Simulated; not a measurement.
# Ni4Si2O8, PBE +U: a self-consistent calculation at fixed positions

Program: an electronic-structure code (development build), plane waves with its own PAW datasets. The cell matches entry 9005828 of the Crystallography Open Database, at 0.973 times its volume per atom.

## Input

Lengths are in Å, energies in eV and positions fractional. Keys for the starting density, mixing and convergence are left out.

```yaml
crystal:
  lattice:
    - [0.0, 4.00756757, 4.00756757]
    - [4.00756757, 0.0, 4.00756757]
    - [4.00756757, 4.00756757, 0.0]
  atoms:
    - { symbol: Ni, position: [0.625, 0.625, 0.625], spin: 2.0 }
    - { symbol: Ni, position: [0.125, 0.625, 0.625], spin: 2.0 }
    - { symbol: Ni, position: [0.625, 0.625, 0.125], spin: 2.0 }
    - { symbol: Ni, position: [0.625, 0.125, 0.625], spin: 2.0 }
    - { symbol: Si, position: [0.0, 0.0, 0.0] }
    - { symbol: Si, position: [0.25, 0.25, 0.25] }
    - { symbol: O, position: [0.368, 0.368, 0.368] }
    - { symbol: O, position: [0.354, 0.882, 0.882] }
    - { symbol: O, position: [0.368, 0.368, 0.896] }
    - { symbol: O, position: [0.882, 0.354, 0.882] }
    - { symbol: O, position: [0.896, 0.368, 0.368] }
    - { symbol: O, position: [0.882, 0.882, 0.882] }
    - { symbol: O, position: [0.368, 0.896, 0.368] }
    - { symbol: O, position: [0.882, 0.882, 0.354] }
kpoints:
  mp_grid: { grid: [4, 4, 4], shift: [0.0, 0.0, 0.0] }
magnetization:
  spin_polarized: true
scf:
  occupations: { method: fermi_dirac }
  lower_state_search: "off"
hamiltonian:
  pseudopotentials: { kind: paw }
  xc: pbe
  hubbard:
    projectors: all-electron-ortho-atomic
    sites: [{ species: Ni, l: d, u_eff: 2.38 }]
basis:
  ecutwfc: 420
```

## Result

- Free energy: -29169.2313 eV per cell, -2083.5165 eV per atom (its zero depends on the PAW datasets)
- Energy extrapolated to zero smearing: -29169.2313 eV per cell
- Valence electrons: 128
- k-points at the start of the run: 8
- Spin: collinear
- Total spin moment of the cell: about 8.0 μB

Electrons near each atom are the smooth valence density's integral over a sphere (radii in Å: Ni 1.38, Si 1.40, O 0.95). The spheres may overlap, only waves up to 11 Å⁻¹ are summed, and the values aren't ionic charges. The spin moments are the program's own, from other spheres that don't overlap.

| Atom | Electrons | Spin moment, μB |
|---|---|---|
| Ni 1 | 17.71 | 1.62 |
| Ni 2 | 17.71 | 1.62 |
| Ni 3 | 17.71 | 1.62 |
| Ni 4 | 17.71 | 1.62 |
| Si 5 | 7.03 | 0.01 |
| Si 6 | 7.03 | 0.01 |
| O 7 | 5.88 | 0.14 |
| O 8 | 5.88 | 0.14 |
| O 9 | 5.88 | 0.14 |
| O 10 | 5.88 | 0.14 |
| O 11 | 5.88 | 0.14 |
| O 12 | 5.88 | 0.14 |
| O 13 | 5.88 | 0.14 |
| O 14 | 5.88 | 0.14 |

Long-wave Fourier components of the smooth valence density, as its integral over the cell times exp(-iG·r), in electrons:

| h k l | d, Å | Re | Im |
|---|---|---|---|
| 0 0 1 | 4.628 | -18.0 | 18.0 |
| 0 1 0 | 4.628 | -18.0 | 18.0 |
| 1 0 0 | 4.628 | -18.0 | 18.0 |
| 1 1 1 | 4.628 | -18.0 | -18.0 |
| 0 1 -1 | 2.834 | 1.75 | 0.00 |
| 1 0 -1 | 2.834 | 1.75 | 0.00 |
| 1 1 2 | 2.834 | 1.75 | 0.00 |
| 1 2 1 | 2.834 | 1.75 | 0.00 |
| 1 -1 0 | 2.834 | 1.75 | 0.00 |
| 2 1 1 | 2.834 | 1.75 | 0.00 |
| 0 1 2 | 2.417 | 17.9 | 17.9 |
| 0 2 1 | 2.417 | 17.9 | 17.9 |
| 1 0 2 | 2.417 | 17.9 | 17.9 |
| 1 1 -1 | 2.417 | 17.9 | -17.9 |

This state isn't known to be the ground state.
